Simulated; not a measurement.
# Ga2Ge2Li2, PBE: a self-consistent calculation at fixed positions

Program: an electronic-structure code (development build), plane waves with its own PAW datasets. The cell is a known structure type with other elements put in, at an estimated volume, with no exact symmetry. It was generated, and needn't be a real material.

## Input

Lengths are in Å, energies in eV and positions fractional. Keys for the starting density, mixing and convergence are left out.

```yaml
crystal:
  lattice:
    - [4.25157014, 0.00034211, -0.00391351]
    - [-2.12548813, 3.67395301, 0.00632963]
    - [-0.00635805, 0.00820466, 6.91852192]
  atoms:
    - { symbol: Ga, position: [0.343184, 0.670653, 0.061457] }
    - { symbol: Ga, position: [0.66697, 0.357488, 0.554226] }
    - { symbol: Ge, position: [0.32372, 0.678766, 0.441105] }
    - { symbol: Ge, position: [0.65387, 0.345221, 0.941682] }
    - { symbol: Li, position: [0.989495, 0.986647, 0.258628] }
    - { symbol: Li, position: [0.004307, 0.012942, 0.763589] }
kpoints:
  mp_grid: { grid: [5, 5, 3], shift: [0.5, 0.0, 0.0] }
magnetization:
  spin_polarized: false
scf:
  occupations: { method: cold, width: 0.2996 }
hamiltonian:
  pseudopotentials: { kind: paw }
  xc: pbe
basis:
  ecutwfc: 420
```

## Result

- Free energy: -16566.9639 eV per cell, -2761.1607 eV per atom (its zero depends on the PAW datasets)
- Energy extrapolated to zero smearing: -16566.9617 eV per cell
- Valence electrons: 60
- k-points at the start of the run: 38
- Spin: not polarised

Electrons near each atom are the smooth valence density's integral over a sphere (radii in Å: Ga 1.40, Ge 1.40, Li 1.40). The spheres may overlap, only waves up to 11 Å⁻¹ are summed, and the values aren't ionic charges.

| Atom | Electrons |
|---|---|
| Ga 1 | 12.15 |
| Ga 2 | 12.14 |
| Ge 3 | 13.09 |
| Ge 4 | 13.06 |
| Li 5 | 2.62 |
| Li 6 | 2.60 |

Long-wave Fourier components of the smooth valence density, as the integral over the cell of the density times exp(-iG·r), in electrons:

| h k l | d, Å | Re | Im |
|---|---|---|---|
| 0 0 1 | 6.918 | -0.09 | -0.56 |
| 1 0 0 | 3.680 | -17.4 | -0.36 |
| 1 -1 0 | 3.680 | -14.8 | -1.96 |
| 0 1 0 | 3.674 | -17.7 | 1.81 |
| 0 0 2 | 3.459 | 26.2 | 1.67 |
| 1 -1 -1 | 3.253 | -10.7 | -1.67 |
| 1 0 -1 | 3.250 | 10.3 | 1.21 |
| 1 0 1 | 3.249 | -13.3 | 1.14 |
| 0 1 1 | 3.248 | 12.4 | -2.43 |
| 1 -1 1 | 3.245 | 13.8 | 1.23 |
| 0 1 -1 | 3.242 | -12.0 | -0.94 |
| 1 -1 -2 | 2.524 | -15.6 | -1.09 |
| 0 1 2 | 2.522 | -15.9 | 1.25 |
| 1 0 -2 | 2.521 | -16.3 | -0.15 |

This state isn't known to be the ground state.
